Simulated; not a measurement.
# Au2Sb4La2, a composed functional +U: a self-consistent calculation at fixed positions

Program: an electronic-structure code (development build), plane waves with its own PAW datasets. The cell is strained, with displaced atoms. It was generated, and needn't be a real material.

## Input

Lengths are in Å, energies in eV and positions fractional. Keys for the starting density, mixing and convergence are left out.

```yaml
crystal:
  lattice:
    - [4.504859, -0.064443, 0.003534]
    - [-0.064443, 4.551274, -0.069015]
    - [0.00831, -0.1623, 10.34149]
  atoms:
    - { symbol: Au, position: [0.744853, 0.22437, 0.976342] }
    - { symbol: Au, position: [0.271914, 0.785106, 0.99933] }
    - { symbol: Sb, position: [0.307195, 0.256265, 0.162798] }
    - { symbol: Sb, position: [0.790402, 0.754638, 0.824171] }
    - { symbol: La, position: [0.229504, 0.220569, 0.758627] }
    - { symbol: La, position: [0.755431, 0.775416, 0.254813] }
    - { symbol: Sb, position: [0.814067, 0.232363, 0.492228] }
    - { symbol: Sb, position: [0.224657, 0.723171, 0.51814] }
kpoints:
  mp_grid: { grid: [4, 4, 2], shift: [0.0, 0.5, 0.0] }
magnetization:
  spin_polarized: false
scf:
  occupations: { method: fermi_dirac }
  lower_state_search: "off"
hamiltonian:
  pseudopotentials: { kind: paw }
  xc: { exchange: { rpw86: 0.44, slater: 0.56 }, correlation: pbe }
  hubbard:
    projectors: all-electron-ortho-atomic
    sites: [{ species: La, l: d, u_eff: 5.73 }]
basis:
  ecutwfc: 420
```

## Result

- Free energy: -63788.5125 eV per cell, -7973.5641 eV per atom (its zero depends on the PAW datasets)
- Energy extrapolated to zero smearing: -63788.4706 eV per cell
- Valence electrons: 120
- k-points at the start of the run: 16
- Spin: not polarised

Electrons near each atom are the smooth valence density's integral over a sphere (radii in Å: Au 1.40, Sb 1.40, La 1.40). The spheres may overlap, only waves up to 11 Å⁻¹ are summed, and the values aren't ionic charges.

| Atom | Electrons |
|---|---|
| Au 1 | 17.95 |
| Au 2 | 17.91 |
| Sb 3 | 13.29 |
| Sb 4 | 13.33 |
| La 5 | 8.16 |
| La 6 | 8.09 |
| Sb 7 | 13.16 |
| Sb 8 | 13.14 |

Eigenvalues of the Hubbard occupation matrices (for one spin):

- La 5 5d: 0.15 0.17 0.20 0.21 0.24
- La 6 5d: 0.13 0.15 0.17 0.19 0.23

Long-wave Fourier components of the smooth valence density, as its integral over the cell times exp(-iG·r), in electrons:

| h k l | d, Å | Re | Im |
|---|---|---|---|
| 0 0 1 | 10.338 | 21.9 | 4.26 |
| 0 0 2 | 5.169 | 27.7 | 3.43 |
| 0 1 0 | 4.548 | 7.29 | -0.29 |
| 1 0 0 | 4.503 | 3.72 | -0.27 |
| 0 1 -1 | 4.211 | 13.3 | -2.10 |
| 1 0 1 | 4.130 | -16.1 | 5.90 |
| 1 0 -1 | 4.127 | -2.45 | -6.82 |
| 0 1 1 | 4.117 | -1.20 | -0.24 |
| 0 1 -2 | 3.468 | 12.3 | -3.13 |
| 0 0 3 | 3.446 | -14.1 | 5.27 |
| 1 0 2 | 3.397 | -19.8 | 2.61 |
| 1 0 -2 | 3.394 | 24.7 | -7.41 |
| 0 1 2 | 3.364 | -6.78 | 0.63 |
| 1 -1 0 | 3.247 | -15.4 | 0.55 |

This state isn't known to be the ground state.
